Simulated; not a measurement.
# V2F4, r2SCAN +U: a self-consistent calculation at fixed positions

Program: an electronic-structure code (development build), plane waves with its own PAW datasets. The cell is a known structure type with other elements put in, at an estimated volume. It was generated, and needn't be a real material.

## Input

Lengths are in Å, energies in eV and positions fractional. Keys for the starting density, mixing and convergence are left out.

```yaml
crystal:
  lattice:
    - [5.02880195, 0.0, 0.0]
    - [0.0, 5.02880195, 0.0]
    - [0.0, 0.0, 3.30569139]
  atoms:
    - { symbol: V, position: [0.0, 0.0, 0.0], spin: 3.0 }
    - { symbol: V, position: [0.5, 0.5, 0.5], spin: 3.0 }
    - { symbol: F, position: [0.304, 0.304, 0.0] }
    - { symbol: F, position: [0.696, 0.696, 0.0] }
    - { symbol: F, position: [0.804, 0.196, 0.5] }
    - { symbol: F, position: [0.196, 0.804, 0.5] }
kpoints:
  mp_grid: { grid: [4, 4, 5], shift: [0.5, 0.5, 0.0] }
magnetization:
  spin_polarized: true
scf:
  occupations: { method: fermi_dirac, width: 0.05 }
hamiltonian:
  pseudopotentials: { kind: paw }
  xc: r2scan
  hubbard:
    projectors: all-electron-ortho-atomic
    sites: [{ species: V, l: d, u_eff: 3.1 }]
basis:
  ecutwfc: 500
```

## Result

- Free energy: -9078.2180 eV per cell, -1513.0363 eV per atom (its zero depends on the PAW datasets)
- Energy extrapolated to zero smearing: -9078.2180 eV per cell
- Valence electrons: 54
- k-points at the start of the run: 9
- Spin: collinear
- Total spin moment of the cell: about 6.0 μB

Electrons near each atom are the smooth valence density's integral over a sphere (radii in Å: V 1.40, F 0.96). The spheres may overlap, only waves up to 11 Å⁻¹ are summed, and the values aren't ionic charges. The spin moments are the program's own, from other spheres that don't overlap.

| Atom | Electrons | Spin moment, μB |
|---|---|---|
| V 1 | 11.86 | 2.37 |
| V 2 | 11.86 | 2.37 |
| F 3 | 6.76 | 0.02 |
| F 4 | 6.76 | 0.02 |
| F 5 | 6.76 | 0.02 |
| F 6 | 6.76 | 0.02 |

Long-wave Fourier components of the smooth valence density, as its integral over the cell times exp(-iG·r), in electrons:

| h k l | d, Å | Re | Im |
|---|---|---|---|
| 1 1 0 | 3.556 | 21.0 | 0.00 |
| 1 -1 0 | 3.556 | 21.0 | 0.00 |
| 0 1 1 | 2.762 | 8.76 | 0.00 |
| 0 1 -1 | 2.762 | 8.76 | 0.00 |
| 1 0 1 | 2.762 | 8.76 | 0.00 |
| 1 0 -1 | 2.762 | 8.76 | 0.00 |
| 0 2 0 | 2.514 | -0.63 | 0.00 |
| 2 0 0 | 2.514 | -0.63 | 0.00 |
| 1 1 1 | 2.421 | -17.1 | 0.00 |
| 1 1 -1 | 2.421 | -17.1 | 0.00 |
| 1 -1 1 | 2.421 | 17.1 | 0.00 |
| 1 -1 -1 | 2.421 | 17.1 | 0.00 |
| 1 2 0 | 2.249 | 10.7 | 0.00 |
| 1 -2 0 | 2.249 | -10.7 | 0.00 |

This state isn't known to be the ground state.
